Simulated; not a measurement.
# Mn4Sb4, PBE +U with spin-orbit coupling: a self-consistent calculation at fixed positions

Program: an electronic-structure code (development build), plane waves with its own PAW datasets. The cell is a known structure type with other elements put in, at an estimated volume. It was generated, and needn't be a real material.

## Input

Lengths are in Å, energies in eV and positions fractional. Keys for the starting density, mixing and convergence are left out.

```yaml
crystal:
  lattice:
    - [4.064053, 0.0, 5.304442]
    - [-2.032027, 3.519574, 0.0]
    - [4.064053, 0.0, -5.304442]
  atoms:
    - { symbol: Mn, position: [0.0, 0.0, 0.0], spin: 4.5, spin_axis: [0.60818, 0.0, -0.7938] }
    - { symbol: Mn, position: [0.5, 0.0, 0.5], spin: 4.5, spin_axis: [0.60818, 0.0, -0.7938] }
    - { symbol: Mn, position: [0.25, 0.0, 0.75], spin: 4.5, spin_axis: [0.60818, 0.0, -0.7938] }
    - { symbol: Mn, position: [0.75, 0.0, 0.25], spin: 4.5, spin_axis: [0.60818, 0.0, -0.7938] }
    - { symbol: Sb, position: [0.29165, 0.6667, 0.04165] }
    - { symbol: Sb, position: [0.79165, 0.6667, 0.54165] }
    - { symbol: Sb, position: [0.2083, 0.3333, 0.4583] }
    - { symbol: Sb, position: [0.7083, 0.3333, 0.9583] }
kpoints:
  mp_grid: { grid: [3, 5, 3], shift: [0.0, 0.0, 0.0] }
magnetization:
  noncollinear: true
  spin_orbit: true
scf:
  occupations: { method: gaussian, width: 0.0149 }
hamiltonian:
  pseudopotentials: { kind: paw_fr }
  xc: pbe
  hubbard:
    projectors: all-electron-ortho-atomic
    sites: [{ species: Mn, l: d, u_eff: 6.33 }]
basis:
  ecutwfc: 420
```

## Result

- Free energy: -41532.1257 eV per cell, -5191.5157 eV per atom (its zero depends on the PAW datasets)
- Energy extrapolated to zero smearing: -41532.1254 eV per cell
- Valence electrons: 120
- k-points at the start of the run: 45
- Spin: spinor wavefunctions
- Total spin moment of the cell: about (10.3, -5.2, -8.0) μB

Electrons near each atom are the smooth valence density's integral over a sphere (radii in Å: Mn 1.40, Sb 1.40). The spheres may overlap, only waves up to 11 Å⁻¹ are summed, and the values aren't ionic charges. The spin moments are the program's own, under a smooth weight round each atom that overlaps its neighbours', so an atom can show some of a neighbour's spin and they needn't add up to the total.

| Atom | Electrons | Spin moment (x, y, z), μB |
|---|---|---|
| Mn 1 | 14.43 | 1.48, -2.82, -2.24 |
| Mn 2 | 14.43 | 1.48, -2.82, -2.24 |
| Mn 3 | 14.43 | 3.51, 0.30, -1.66 |
| Mn 4 | 14.43 | 3.51, 0.30, -1.66 |
| Sb 5 | 13.40 | -0.08, 0.04, 0.06 |
| Sb 6 | 13.40 | -0.08, 0.04, 0.06 |
| Sb 7 | 13.40 | -0.08, 0.04, 0.06 |
| Sb 8 | 13.40 | -0.08, 0.04, 0.06 |

Eigenvalues of the Hubbard occupation matrices (spin and orbital together):

- Mn 1 3d: 0.03 0.04 0.08 0.21 0.21 0.97 0.97 0.98 0.99 0.99
- Mn 2 3d: 0.03 0.04 0.08 0.21 0.21 0.97 0.97 0.98 0.99 0.99
- Mn 3 3d: 0.03 0.04 0.08 0.21 0.21 0.96 0.97 0.98 0.99 0.99
- Mn 4 3d: 0.03 0.04 0.08 0.21 0.21 0.96 0.97 0.98 0.99 0.99

Long-wave Fourier components of the smooth valence density, as its integral over the cell times exp(-iG·r), in electrons:

| h k l | d, Å | Re | Im |
|---|---|---|---|
| 0 1 0 | 3.520 | 25.0 | 0.00 |
| 1 -1 1 | 3.520 | 24.9 | -0.01 |
| 1 0 1 | 3.520 | 25.0 | -0.01 |
| 1 1 -1 | 2.933 | 30.3 | 0.00 |
| 1 -1 -1 | 2.933 | -30.3 | 0.00 |
| 0 1 -2 | 2.933 | -30.3 | 0.01 |
| 2 -1 0 | 2.933 | 30.3 | 0.01 |
| 0 0 2 | 2.933 | 30.3 | 0.01 |
| 2 0 0 | 2.933 | -30.3 | -0.01 |
| 2 0 -2 | 2.652 | 6.11 | 0.00 |
| 2 1 -2 | 2.118 | 44.1 | 0.00 |
| 2 -1 -2 | 2.118 | 44.1 | 0.00 |
| 1 1 -3 | 2.118 | 44.2 | 0.00 |
| 3 -1 -1 | 2.118 | 44.2 | 0.00 |

This state isn't known to be the ground state.
